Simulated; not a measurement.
# V4Co3Si4, a composed functional: a self-consistent calculation at fixed positions

Program: an electronic-structure code (development build), plane waves with its own PAW datasets. The cell is a crystal's, with a point defect. It was generated, and needn't be a real material.

## Input

Lengths are in Å, energies in eV and positions fractional. Keys for the starting density, mixing and convergence are left out.

```yaml
crystal:
  lattice:
    - [6.066677, -0.038749, 0.058659]
    - [-0.023407, 3.674584, -0.007175]
    - [0.06755, -0.013679, 6.834975]
  atoms:
    - { symbol: V, position: [0.049505, 0.276435, 0.830345] }
    - { symbol: V, position: [0.441511, 0.748034, 0.346207] }
    - { symbol: V, position: [0.52741, 0.2663, 0.660442] }
    - { symbol: V, position: [0.97187, 0.752439, 0.186321] }
    - { symbol: Co, position: [0.157909, 0.29869, 0.420549] }
    - { symbol: Co, position: [0.341569, 0.715752, 0.949741] }
    - { symbol: Co, position: [0.88372, 0.719823, 0.552665] }
    - { symbol: Si, position: [0.288007, 0.212441, 0.122156] }
    - { symbol: Si, position: [0.272631, 0.744167, 0.610578] }
    - { symbol: Si, position: [0.780317, 0.245993, 0.390471] }
    - { symbol: Si, position: [0.76794, 0.750406, 0.866379] }
kpoints:
  mp_grid: { grid: [3, 5, 3], shift: [0.0, 0.5, 0.5] }
magnetization:
  spin_polarized: false
scf:
  occupations: { method: methfessel_paxton, width: 0.1076 }
  lower_state_search: "off"
hamiltonian:
  pseudopotentials: { kind: paw }
  xc: { exchange: rpbe, correlation: pbe }
basis:
  ecutwfc: 420
```

## Result

- Free energy: -29617.6000 eV per cell, -2692.5091 eV per atom (its zero depends on the PAW datasets)
- Energy extrapolated to zero smearing: -29617.5992 eV per cell
- Valence electrons: 119
- k-points at the start of the run: 23
- Spin: not polarised

Electrons near each atom are the smooth valence density's integral over a sphere (radii in Å: V 1.40, Co 1.39, Si 1.40). The spheres may overlap, only waves up to 11 Å⁻¹ are summed, and the values aren't ionic charges.

| Atom | Electrons |
|---|---|
| V 1 | 12.19 |
| V 2 | 12.51 |
| V 3 | 12.26 |
| V 4 | 12.19 |
| Co 5 | 17.41 |
| Co 6 | 17.12 |
| Co 7 | 17.29 |
| Si 8 | 4.03 |
| Si 9 | 4.38 |
| Si 10 | 3.93 |
| Si 11 | 3.54 |

Long-wave Fourier components of the smooth valence density, as its integral over the cell times exp(-iG·r), in electrons:

| h k l | d, Å | Re | Im |
|---|---|---|---|
| 0 0 1 | 6.834 | -17.1 | 2.39 |
| 1 0 0 | 6.065 | 11.7 | -19.4 |
| 1 0 1 | 4.581 | -11.3 | -14.2 |
| 1 0 -1 | 4.493 | 0.25 | -5.76 |
| 0 1 0 | 3.674 | -11.9 | 14.1 |
| 0 0 2 | 3.417 | 11.1 | 12.4 |
| 0 1 -1 | 3.241 | -9.20 | 11.9 |
| 0 1 1 | 3.231 | 15.8 | 7.56 |
| 1 -1 0 | 3.160 | 4.81 | 7.47 |
| 1 1 0 | 3.125 | -10.3 | 0.74 |
| 2 0 0 | 3.033 | 15.5 | 15.0 |
| 1 0 2 | 3.002 | 25.3 | -9.19 |
| 1 0 -2 | 2.953 | -21.6 | -4.64 |
| 1 -1 1 | 2.883 | -11.5 | 7.21 |

This state isn't known to be the ground state.
